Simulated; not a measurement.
# C2Si2F3H5, LDA: a self-consistent calculation at fixed positions

Program: an electronic-structure code (development build), plane waves with its own PAW datasets. The system is an isolated atom, molecule or cluster in a periodic box.

## Input

Lengths are in Å, energies in eV and positions fractional. Keys for the starting density, mixing and convergence are left out.

```yaml
crystal:
  lattice:
    - [10.925349, 0.0, 0.0]
    - [0.0, 12.572161, 0.0]
    - [0.0, 0.0, 12.188238]
  atoms:
    - { symbol: C, position: [0.48107434, 0.606564305, 0.384143688] }
    - { symbol: Si, position: [0.487214752, 0.485389867, 0.466727948] }
    - { symbol: C, position: [0.574962881, 0.37219609, 0.430247494] }
    - { symbol: Si, position: [0.413947318, 0.479747618, 0.605732244] }
    - { symbol: F, position: [0.377464786, 0.600709968, 0.311960621] }
    - { symbol: F, position: [0.471088058, 0.697565897, 0.442258536] }
    - { symbol: H, position: [0.553112835, 0.61309908, 0.32928057] }
    - { symbol: H, position: [0.651979044, 0.339555112, 0.475194516] }
    - { symbol: H, position: [0.505402553, 0.302434103, 0.401483265] }
    - { symbol: H, position: [0.630500587, 0.380402073, 0.343384434] }
    - { symbol: F, position: [0.422098753, 0.375479519, 0.688039379] }
    - { symbol: H, position: [0.348020956, 0.573900293, 0.648093696] }
kpoints:
  mp_grid: { grid: [1, 1, 1], shift: [0.0, 0.0, 0.0] }
magnetization:
  spin_polarized: false
scf:
  occupations: { method: fermi_dirac }
  lower_state_search: "off"
hamiltonian:
  pseudopotentials: { kind: paw }
  xc: lda
basis:
  ecutwfc: 420
```

## Result

- Free energy: -4157.5428 eV per cell, -346.4619 eV per atom (its zero depends on the PAW datasets)
- Energy extrapolated to zero smearing: -4157.5428 eV per cell
- Valence electrons: 42
- k-points at the start of the run: 1
- Spin: not polarised

Electrons near each atom are the smooth valence density's integral over a sphere (radii in Å: C 1.06, Si 1.40, F 0.96, H 0.66). The spheres may overlap, only waves up to 11 Å⁻¹ are summed, and the values aren't ionic charges.

| Atom | Electrons |
|---|---|
| C 1 | 5.00 |
| Si 2 | 4.56 |
| C 3 | 4.33 |
| Si 4 | 4.71 |
| F 5 | 6.75 |
| F 6 | 6.82 |
| H 7 | 0.95 |
| H 8 | 0.85 |
| H 9 | 0.71 |
| H 10 | 0.70 |
| F 11 | 6.72 |
| H 12 | 0.69 |

Long-wave Fourier components of the smooth valence density, as its integral over the cell times exp(-iG·r), in electrons:

| h k l | d, Å | Re | Im |
|---|---|---|---|
| 0 1 0 | 12.572 | -28.9 | 3.25 |
| 0 0 1 | 12.188 | -27.9 | -6.63 |
| 1 0 0 | 10.925 | -35.3 | -9.24 |
| 0 1 1 | 8.751 | 28.6 | 0.71 |
| 0 1 -1 | 8.751 | 8.31 | -6.87 |
| 1 1 0 | 8.247 | 28.1 | 4.04 |
| 1 -1 0 | 8.247 | 19.6 | 10.4 |
| 1 0 1 | 8.135 | 24.9 | 9.19 |
| 1 0 -1 | 8.135 | 22.9 | -1.70 |
| 1 1 1 | 6.830 | -28.3 | -8.53 |
| 1 1 -1 | 6.830 | -9.47 | 9.25 |
| 1 -1 1 | 6.830 | -4.22 | -3.36 |
| 1 -1 -1 | 6.830 | -20.2 | -9.25 |
| 0 2 0 | 6.286 | 2.87 | -1.57 |

This state isn't known to be the ground state.
